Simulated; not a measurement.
# Ru4As4Te4, PBE: a self-consistent calculation at fixed positions

Program: an electronic-structure code (development build), plane waves with its own PAW datasets. The cell is a known structure type with other elements put in, then strained and with its atoms displaced. It was generated, and needn't be a real material.

## Input

Lengths are in Å, energies in eV and positions fractional. Keys for the starting density, mixing and convergence are left out.

```yaml
crystal:
  lattice:
    - [6.914163, 0.095256, -0.013829]
    - [0.051043, 3.89428, 0.027437]
    - [-0.018137, 0.067153, 9.480928]
  atoms:
    - { symbol: Ru, position: [0.225592, 0.231233, 0.349216] }
    - { symbol: Ru, position: [0.275677, 0.772594, 0.837513] }
    - { symbol: Ru, position: [0.71449, 0.257831, 0.170317] }
    - { symbol: Ru, position: [0.772739, 0.731021, 0.666555] }
    - { symbol: As, position: [0.090554, 0.254334, 0.038282] }
    - { symbol: As, position: [0.411327, 0.760185, 0.540281] }
    - { symbol: As, position: [0.604037, 0.244915, 0.465443] }
    - { symbol: As, position: [0.924041, 0.731229, 0.958559] }
    - { symbol: Te, position: [0.099052, 0.264837, 0.648078] }
    - { symbol: Te, position: [0.422294, 0.750339, 0.147449] }
    - { symbol: Te, position: [0.572318, 0.24985, 0.853256] }
    - { symbol: Te, position: [0.928166, 0.74651, 0.351157] }
kpoints:
  mp_grid: { grid: [3, 5, 2], shift: [0.5, 0.0, 0.5] }
magnetization:
  spin_polarized: false
scf:
  occupations: { method: fermi_dirac }
  lower_state_search: "off"
hamiltonian:
  pseudopotentials: { kind: paw }
  xc: pbe
basis:
  ecutwfc: 420
```

## Result

- Free energy: -70854.2526 eV per cell, -5904.5211 eV per atom (its zero depends on the PAW datasets)
- Energy extrapolated to zero smearing: -70854.0610 eV per cell
- Valence electrons: 188
- k-points at the start of the run: 15
- Spin: not polarised

Electrons near each atom are the smooth valence density's integral over a sphere (radii in Å: Ru 1.40, As 1.40, Te 1.40). The spheres may overlap, only waves up to 11 Å⁻¹ are summed, and the values aren't ionic charges.

| Atom | Electrons |
|---|---|
| Ru 1 | 14.87 |
| Ru 2 | 14.92 |
| Ru 3 | 14.85 |
| Ru 4 | 14.82 |
| As 5 | 14.10 |
| As 6 | 14.06 |
| As 7 | 14.03 |
| As 8 | 14.13 |
| Te 9 | 14.01 |
| Te 10 | 14.01 |
| Te 11 | 14.00 |
| Te 12 | 14.01 |

Long-wave Fourier components of the smooth valence density, as its integral over the cell times exp(-iG·r), in electrons:

| h k l | d, Å | Re | Im |
|---|---|---|---|
| 0 0 1 | 9.480 | -1.13 | 1.13 |
| 1 0 0 | 6.912 | -1.03 | -2.64 |
| 1 0 -1 | 5.596 | 8.05 | -0.17 |
| 1 0 1 | 5.574 | 12.0 | -1.17 |
| 0 0 2 | 4.740 | 6.56 | 1.33 |
| 1 0 -2 | 3.917 | -7.29 | -5.37 |
| 1 0 2 | 3.902 | 10.1 | 0.67 |
| 0 1 0 | 3.893 | -0.77 | -0.14 |
| 0 1 1 | 3.619 | -15.5 | 0.14 |
| 0 1 -1 | 3.583 | 12.7 | 2.49 |
| 2 0 0 | 3.456 | -0.28 | -4.53 |
| 1 1 0 | 3.432 | -3.10 | -3.20 |
| 1 -1 0 | 3.354 | -3.59 | -6.13 |
| 2 0 -1 | 3.252 | -0.24 | 2.63 |

This state isn't known to be the ground state.
